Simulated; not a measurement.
# Mo2Te4Al2P2, a composed functional: a self-consistent calculation at fixed positions

Program: an electronic-structure code (development build), plane waves with its own PAW datasets. The cell is a stack of two films. It was generated, and needn't be a real material.

## Input

Lengths are in Å, energies in eV and positions fractional. Keys for the starting density, mixing and convergence are left out.

```yaml
crystal:
  lattice:
    - [3.769491, -0.045434, -0.059765]
    - [1.924091, -3.236906, -0.001095]
    - [-0.330895, -0.184043, 20.281728]
  atoms:
    - { symbol: Mo, position: [0.130743, 0.824771, 0.589937] }
    - { symbol: Mo, position: [0.432144, 0.274108, 0.279961] }
    - { symbol: Te, position: [0.033107, 0.876175, 0.197715] }
    - { symbol: Te, position: [0.318507, 0.29892, 0.510809] }
    - { symbol: Te, position: [0.129642, 0.875536, 0.355188] }
    - { symbol: Te, position: [0.417249, 0.222511, 0.043329] }
    - { symbol: Al, position: [0.001938, 0.432945, 0.708775] }
    - { symbol: Al, position: [0.399292, 0.754368, 0.888676] }
    - { symbol: P, position: [0.351652, 0.820372, 0.740517] }
    - { symbol: P, position: [0.665961, 0.12345, 0.924467] }
kpoints:
  mp_grid: { grid: [6, 6, 1], shift: [0.5, 0.0, 0.5] }
magnetization:
  spin_polarized: false
scf:
  occupations: { method: fermi_dirac }
  lower_state_search: "off"
hamiltonian:
  pseudopotentials: { kind: paw }
  xc:
    exchange: { pbe: { weight: 1.0, kappa: 1.044, mu: 0.2446 } }
    correlation: lyp
basis:
  ecutwfc: 420
```

## Result

- Free energy: -40569.5015 eV per cell, -4056.9502 eV per atom (its zero depends on the PAW datasets)
- Energy extrapolated to zero smearing: -40569.4079 eV per cell
- Valence electrons: 108
- k-points at the start of the run: 18
- Spin: not polarised

Electrons near each atom are the smooth valence density's integral over a sphere (radii in Å: Mo 1.40, Te 1.40, Al 1.40, P 1.39). The spheres may overlap, only waves up to 11 Å⁻¹ are summed, and the values aren't ionic charges.

| Atom | Electrons |
|---|---|
| Mo 1 | 12.56 |
| Mo 2 | 12.88 |
| Te 3 | 14.28 |
| Te 4 | 14.32 |
| Te 5 | 14.36 |
| Te 6 | 13.98 |
| Al 7 | 2.56 |
| Al 8 | 2.39 |
| P 9 | 4.85 |
| P 10 | 4.87 |

Long-wave Fourier components of the smooth valence density, as its integral over the cell times exp(-iG·r), in electrons:

| h k l | d, Å | Re | Im |
|---|---|---|---|
| 0 0 1 | 20.271 | -13.8 | -24.9 |
| 0 0 2 | 10.136 | 1.90 | -7.14 |
| 0 0 3 | 6.757 | 6.91 | 17.5 |
| 0 0 4 | 5.068 | 13.1 | -18.7 |
| 0 0 5 | 4.054 | 1.12 | 6.87 |
| 0 0 6 | 3.379 | 2.88 | -23.4 |
| 1 1 0 | 3.285 | 11.9 | 29.6 |
| 1 1 -1 | 3.253 | -22.4 | 8.17 |
| 1 1 1 | 3.234 | 7.10 | -6.68 |
| 1 0 0 | 3.215 | -0.31 | -33.1 |
| 0 1 0 | 3.213 | 17.2 | -5.23 |
| 1 0 -1 | 3.194 | -2.52 | 18.8 |
| 0 1 1 | 3.183 | -2.04 | -16.1 |
| 0 1 -1 | 3.164 | 4.22 | 1.16 |

This state isn't known to be the ground state.
